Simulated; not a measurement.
# Ru4Sb4, r2SCAN: a self-consistent calculation at fixed positions

Program: an electronic-structure code (development build), plane waves with its own PAW datasets. The cell is a crystal's, with a point defect. It was generated, and needn't be a real material.

## Input

Lengths are in Å, energies in eV and positions fractional. Keys for the starting density, mixing and convergence are left out.

```yaml
crystal:
  lattice:
    - [5.904257, -0.049962, 0.061711]
    - [-0.031032, 3.584386, 0.019524]
    - [0.068118, 0.034698, 6.495268]
  atoms:
    - { symbol: Ru, position: [0.994629, 0.2754, 0.205861] }
    - { symbol: Sb, position: [0.478641, 0.773075, 0.715197] }
    - { symbol: Ru, position: [0.516156, 0.256384, 0.311765] }
    - { symbol: Ru, position: [0.002597, 0.789199, 0.791208] }
    - { symbol: Sb, position: [0.20196, 0.253233, 0.57954] }
    - { symbol: Sb, position: [0.300851, 0.73738, 0.077833] }
    - { symbol: Ru, position: [0.702433, 0.289655, 0.900206] }
    - { symbol: Sb, position: [0.782086, 0.71976, 0.424526] }
kpoints:
  mp_grid: { grid: [3, 5, 3], shift: [0.5, 0.0, 0.5] }
magnetization:
  spin_polarized: false
scf:
  occupations: { method: fermi_dirac }
  lower_state_search: "off"
hamiltonian:
  pseudopotentials: { kind: paw }
  xc: r2scan
basis:
  ecutwfc: 500
```

## Result

- Free energy: -49552.5341 eV per cell, -6194.0668 eV per atom (its zero depends on the PAW datasets)
- Energy extrapolated to zero smearing: -49552.4265 eV per cell
- Valence electrons: 124
- k-points at the start of the run: 23
- Spin: not polarised

Electrons near each atom are the smooth valence density's integral over a sphere (radii in Å: Ru 1.40, Sb 1.40). The spheres may overlap, only waves up to 11 Å⁻¹ are summed, and the values aren't ionic charges.

| Atom | Electrons |
|---|---|
| Ru 1 | 15.38 |
| Sb 2 | 13.78 |
| Ru 3 | 15.57 |
| Ru 4 | 15.52 |
| Sb 5 | 13.69 |
| Sb 6 | 13.47 |
| Ru 7 | 15.32 |
| Sb 8 | 13.63 |

Long-wave Fourier components of the smooth valence density, as its integral over the cell times exp(-iG·r), in electrons:

| h k l | d, Å | Re | Im |
|---|---|---|---|
| 0 0 1 | 6.494 | -0.69 | 2.12 |
| 1 0 0 | 5.903 | -0.36 | 1.52 |
| 1 0 1 | 4.415 | 4.13 | 0.44 |
| 1 0 -1 | 4.323 | 1.18 | -1.04 |
| 0 1 0 | 3.584 | -3.73 | -2.33 |
| 0 0 2 | 3.247 | -14.8 | 4.79 |
| 0 1 1 | 3.152 | -19.7 | 7.14 |
| 0 1 -1 | 3.123 | 17.7 | -3.37 |
| 1 -1 0 | 3.087 | -2.56 | -3.45 |
| 1 1 0 | 3.040 | 3.52 | -3.47 |
| 2 0 0 | 2.951 | 6.89 | -1.09 |
| 1 0 2 | 2.871 | -31.4 | -5.48 |
| 1 0 -2 | 2.820 | 27.5 | 3.23 |
| 1 -1 1 | 2.790 | -23.6 | 2.75 |

This state isn't known to be the ground state.
